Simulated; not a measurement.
# Se4Ga2Be, PBE: a self-consistent calculation at fixed positions

Program: an electronic-structure code (development build), plane waves with its own PAW datasets. The cell is a known structure type with other elements put in, at an estimated volume. It was generated, and needn't be a real material.

## Input

Lengths are in Å, energies in eV and positions fractional. Keys for the starting density, mixing and convergence are left out.

```yaml
crystal:
  lattice:
    - [0.0, 5.59464, 0.0]
    - [5.59464, 0.0, 0.0]
    - [2.79732, 2.79732, -5.226405]
  atoms:
    - { symbol: Se, position: [0.39, 0.38, 0.74] }
    - { symbol: Se, position: [0.62, 0.13, 0.26] }
    - { symbol: Se, position: [0.87, 0.88, 0.74] }
    - { symbol: Se, position: [0.12, 0.61, 0.26] }
    - { symbol: Ga, position: [0.75, 0.25, 0.5] }
    - { symbol: Ga, position: [0.5, 0.5, 0.0] }
    - { symbol: Be, position: [0.0, 0.0, 0.0] }
kpoints:
  mp_grid: { grid: [4, 4, 4], shift: [0.0, 0.0, 0.5] }
magnetization:
  spin_polarized: false
scf:
  occupations: { method: fermi_dirac }
  lower_state_search: "off"
hamiltonian:
  pseudopotentials: { kind: paw }
  xc: pbe
basis:
  ecutwfc: 420
```

## Result

- Free energy: -29538.8228 eV per cell, -4219.8318 eV per atom (its zero depends on the PAW datasets)
- Energy extrapolated to zero smearing: -29538.8228 eV per cell
- Valence electrons: 92
- k-points at the start of the run: 12
- Spin: not polarised

Electrons near each atom are the smooth valence density's integral over a sphere (radii in Å: Se 1.40, Ga 1.40, Be 1.31). The spheres may overlap, only waves up to 11 Å⁻¹ are summed, and the values aren't ionic charges.

| Atom | Electrons |
|---|---|
| Se 1 | 15.15 |
| Se 2 | 15.15 |
| Se 3 | 15.15 |
| Se 4 | 15.15 |
| Ga 5 | 12.51 |
| Ga 6 | 12.29 |
| Be 7 | 1.53 |

Long-wave Fourier components of the smooth valence density, as its integral over the cell times exp(-iG·r), in electrons:

| h k l | d, Å | Re | Im |
|---|---|---|---|
| 0 0 1 | 5.226 | -2.30 | 0.00 |
| 0 1 0 | 4.933 | -11.0 | -12.2 |
| 0 1 1 | 4.933 | -11.0 | 12.2 |
| 1 0 0 | 4.933 | -11.0 | 12.2 |
| 1 0 1 | 4.933 | -11.0 | -12.2 |
| 1 1 1 | 3.956 | 0.67 | 0.00 |
| 1 -1 0 | 3.956 | 0.67 | 0.00 |
| 1 1 0 | 3.154 | 19.1 | 44.9 |
| 1 1 2 | 3.154 | 19.1 | -44.9 |
| 1 -1 1 | 3.154 | 19.1 | 44.9 |
| 1 -1 -1 | 3.154 | 19.1 | -44.9 |
| 0 1 2 | 2.958 | -7.44 | -7.96 |
| 0 1 -1 | 2.958 | -7.44 | 7.96 |
| 1 0 2 | 2.958 | -7.44 | 7.96 |

This state isn't known to be the ground state.
